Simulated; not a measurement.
# Al3Cu2Mg2, r2SCAN0: a self-consistent calculation at fixed positions

Program: an electronic-structure code (development build), plane waves with its own PAW datasets. The cell is a crystal's, with a point defect. It was generated, and needn't be a real material.

## Input

Lengths are in Å, energies in eV and positions fractional. Keys for the starting density, mixing and convergence are left out.

```yaml
crystal:
  lattice:
    - [4.087455, 0.02353, 0.084717]
    - [2.016558, -4.597537, 0.010582]
    - [-0.150433, -0.048867, -7.267488]
  atoms:
    - { symbol: Al, position: [0.612728, 0.764958, 0.424241] }
    - { symbol: Al, position: [0.660225, 0.742905, 0.077571] }
    - { symbol: Al, position: [0.396423, 0.270127, 0.551211] }
    - { symbol: Cu, position: [0.823301, 0.417507, 0.769776] }
    - { symbol: Cu, position: [0.231137, 0.594672, 0.245894] }
    - { symbol: Mg, position: [0.074789, 0.856702, 0.72671] }
    - { symbol: Mg, position: [0.989219, 0.104468, 0.24888] }
kpoints:
  mp_grid: { grid: [3, 2, 2], shift: [0, 0, 0] }
magnetization:
  spin_polarized: false
scf:
  occupations: { method: gaussian, width: 0.0134 }
hamiltonian:
  pseudopotentials: { kind: paw }
  xc: r2scan0
basis:
  ecutwfc: 500
```

## Result

The hybrid ran on the mesh above. Its free energy and density were then corrected to a 5×4×3 mesh, by adding the change that an r2SCAN run showed between the two meshes.

- Free energy: -18729.6618 eV per cell, -2675.6660 eV per atom (its zero depends on the PAW datasets)
- Valence electrons: 67
- k-points at the start of the run: 8
- Spin: not polarised

Electrons near each atom are the smooth valence density's integral over a sphere (radii in Å: Al 1.40, Cu 1.40, Mg 1.40). The spheres may overlap, only waves up to 11 Å⁻¹ are summed, and the values aren't ionic charges.

| Atom | Electrons |
|---|---|
| Al 1 | 2.17 |
| Al 2 | 2.04 |
| Al 3 | 2.03 |
| Cu 4 | 18.42 |
| Cu 5 | 18.79 |
| Mg 6 | 8.85 |
| Mg 7 | 8.99 |

Long-wave Fourier components of the smooth valence density, as its integral over the cell times exp(-iG·r), in electrons:

| h k l | d, Å | Re | Im |
|---|---|---|---|
| 0 0 1 | 7.262 | -0.75 | -1.61 |
| 0 1 0 | 4.609 | -16.9 | 4.02 |
| 0 1 1 | 3.915 | 4.75 | -2.72 |
| 0 1 -1 | 3.868 | -10.4 | 1.38 |
| 1 0 0 | 3.750 | 21.4 | -3.67 |
| 1 1 0 | 3.719 | 19.6 | -3.18 |
| 0 0 2 | 3.631 | -44.3 | 0.23 |
| 1 0 -1 | 3.393 | 25.2 | -2.03 |
| 1 1 -1 | 3.354 | -21.3 | 2.77 |
| 1 0 1 | 3.275 | -23.6 | 6.53 |
| 1 1 1 | 3.268 | 20.4 | -7.65 |
| 0 1 2 | 2.871 | 17.7 | -5.84 |
| 0 1 -2 | 2.834 | 10.7 | 1.60 |
| 1 0 -2 | 2.667 | -15.7 | 4.61 |

This state isn't known to be the ground state.
